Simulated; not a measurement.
# Tl4S4, revPBE: a self-consistent calculation at fixed positions

Program: an electronic-structure code (development build), plane waves with its own PAW datasets. The cell is a known structure type with other elements put in, at an estimated volume, with no exact symmetry. It was generated, and needn't be a real material.

## Input

Lengths are in Å, energies in eV and positions fractional. Keys for the starting density, mixing and convergence are left out.

```yaml
crystal:
  lattice:
    - [2.0914744, 3.72382547, 0.06041921]
    - [-1.90340395, 3.61524291, 0.05396986]
    - [0.02299677, 0.23550586, 14.57756758]
  atoms:
    - { symbol: Tl, position: [0.339622, 0.335609, 0.10222] }
    - { symbol: Tl, position: [0.680803, 0.66171, 0.594186] }
    - { symbol: Tl, position: [0.313077, 0.375023, 0.399395] }
    - { symbol: Tl, position: [0.661187, 0.669724, 0.892202] }
    - { symbol: S, position: [0.96171, 0.056646, 0.996701] }
    - { symbol: S, position: [0.00629, 0.006717, 0.507391] }
    - { symbol: S, position: [0.654004, 0.681339, 0.25472] }
    - { symbol: S, position: [0.314011, 0.333968, 0.751144] }
kpoints:
  mp_grid: { grid: [5, 5, 2], shift: [0.0, 0.5, 0.0] }
magnetization:
  spin_polarized: false
scf:
  occupations: { method: fermi_dirac }
  lower_state_search: "off"
hamiltonian:
  pseudopotentials: { kind: paw }
  xc: revpbe
basis:
  ecutwfc: 420
```

## Result

- Free energy: -49437.2789 eV per cell, -6179.6599 eV per atom (its zero depends on the PAW datasets)
- Energy extrapolated to zero smearing: -49437.2308 eV per cell
- Valence electrons: 76
- k-points at the start of the run: 26
- Spin: not polarised

Electrons near each atom are the smooth valence density's integral over a sphere (radii in Å: Tl 1.40, S 1.32). The spheres may overlap, only waves up to 11 Å⁻¹ are summed, and the values aren't ionic charges.

| Atom | Electrons |
|---|---|
| Tl 1 | 11.17 |
| Tl 2 | 11.22 |
| Tl 3 | 11.17 |
| Tl 4 | 11.17 |
| S 5 | 5.27 |
| S 6 | 5.32 |
| S 7 | 5.01 |
| S 8 | 5.01 |

Long-wave Fourier components of the smooth valence density, as its integral over the cell times exp(-iG·r), in electrons:

| h k l | d, Å | Re | Im |
|---|---|---|---|
| 0 0 1 | 14.572 | -0.83 | 0.32 |
| 0 0 2 | 7.286 | 13.1 | 0.63 |
| 0 0 3 | 4.857 | -2.31 | 0.76 |
| 1 1 0 | 3.664 | -12.3 | 0.00 |
| 0 0 4 | 3.643 | -13.2 | -2.89 |
| 1 0 0 | 3.585 | -11.7 | 0.21 |
| 1 1 1 | 3.580 | 11.6 | -1.16 |
| 1 1 -1 | 3.527 | -11.2 | 0.83 |
| 1 0 1 | 3.495 | -12.4 | 1.25 |
| 1 0 -1 | 3.467 | 9.45 | -0.02 |
| 0 1 0 | 3.430 | -14.1 | 0.11 |
| 0 1 1 | 3.348 | -8.00 | -1.19 |
| 0 1 -1 | 3.329 | 11.0 | -3.06 |
| 1 1 2 | 3.316 | 5.75 | 0.33 |

This state isn't known to be the ground state.
